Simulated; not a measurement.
# BiPd, HSE06: a self-consistent calculation at fixed positions

Program: an electronic-structure code (development build), plane waves with its own PAW datasets. The cell is a known structure type with other elements put in, at an estimated volume. It was generated, and needn't be a real material.

## Input

Lengths are in Å, energies in eV and positions fractional. Keys for the starting density, mixing and convergence are left out.

```yaml
crystal:
  lattice:
    - [3.593752, 0.0, 0.0]
    - [0.0, 3.593752, 0.0]
    - [0.0, 0.0, 3.593752]
  atoms:
    - { symbol: Bi, position: [0.0, 0.0, 0.0] }
    - { symbol: Pd, position: [0.5, 0.5, 0.5] }
kpoints:
  mp_grid: { grid: [3, 3, 3], shift: [0, 0, 0] }
magnetization:
  spin_polarized: false
scf:
  occupations: { method: fermi_dirac, width: 0.012 }
hamiltonian:
  pseudopotentials: { kind: paw }
  xc: hse06
basis:
  ecutwfc: 420
```

## Result

The hybrid ran on the mesh above. Its free energy and density were then corrected to a 5×5×5 mesh, by adding the change that a PBE run showed between the two meshes.

- Free energy: -19376.2430 eV per cell, -9688.1215 eV per atom (its zero depends on the PAW datasets)
- Valence electrons: 33
- k-points at the start of the run: 4
- Spin: not polarised

Electrons near each atom are the smooth valence density's integral over a sphere (radii in Å: Bi 1.40, Pd 1.40). The spheres may overlap, only waves up to 11 Å⁻¹ are summed, and the values aren't ionic charges.

| Atom | Electrons |
|---|---|
| Bi 1 | 12.69 |
| Pd 2 | 17.17 |

Long-wave Fourier components of the smooth valence density, as the integral over the cell of the density times exp(-iG·r), in electrons:

| h k l | d, Å | Re | Im |
|---|---|---|---|
| 0 0 1 | 3.594 | -3.93 | 0.00 |
| 0 1 0 | 3.594 | -3.93 | 0.00 |
| 1 0 0 | 3.594 | -3.93 | 0.00 |
| 0 1 1 | 2.541 | 16.5 | 0.00 |
| 0 1 -1 | 2.541 | 16.5 | 0.00 |
| 1 0 1 | 2.541 | 16.5 | 0.00 |
| 1 0 -1 | 2.541 | 16.5 | 0.00 |
| 1 1 0 | 2.541 | 16.5 | 0.00 |
| 1 -1 0 | 2.541 | 16.5 | 0.00 |
| 1 1 1 | 2.075 | -3.13 | 0.00 |
| 1 1 -1 | 2.075 | -3.13 | 0.00 |
| 1 -1 1 | 2.075 | -3.13 | 0.00 |
| 1 -1 -1 | 2.075 | -3.13 | 0.00 |
| 0 0 2 | 1.797 | 9.81 | 0.00 |

This state isn't known to be the ground state.
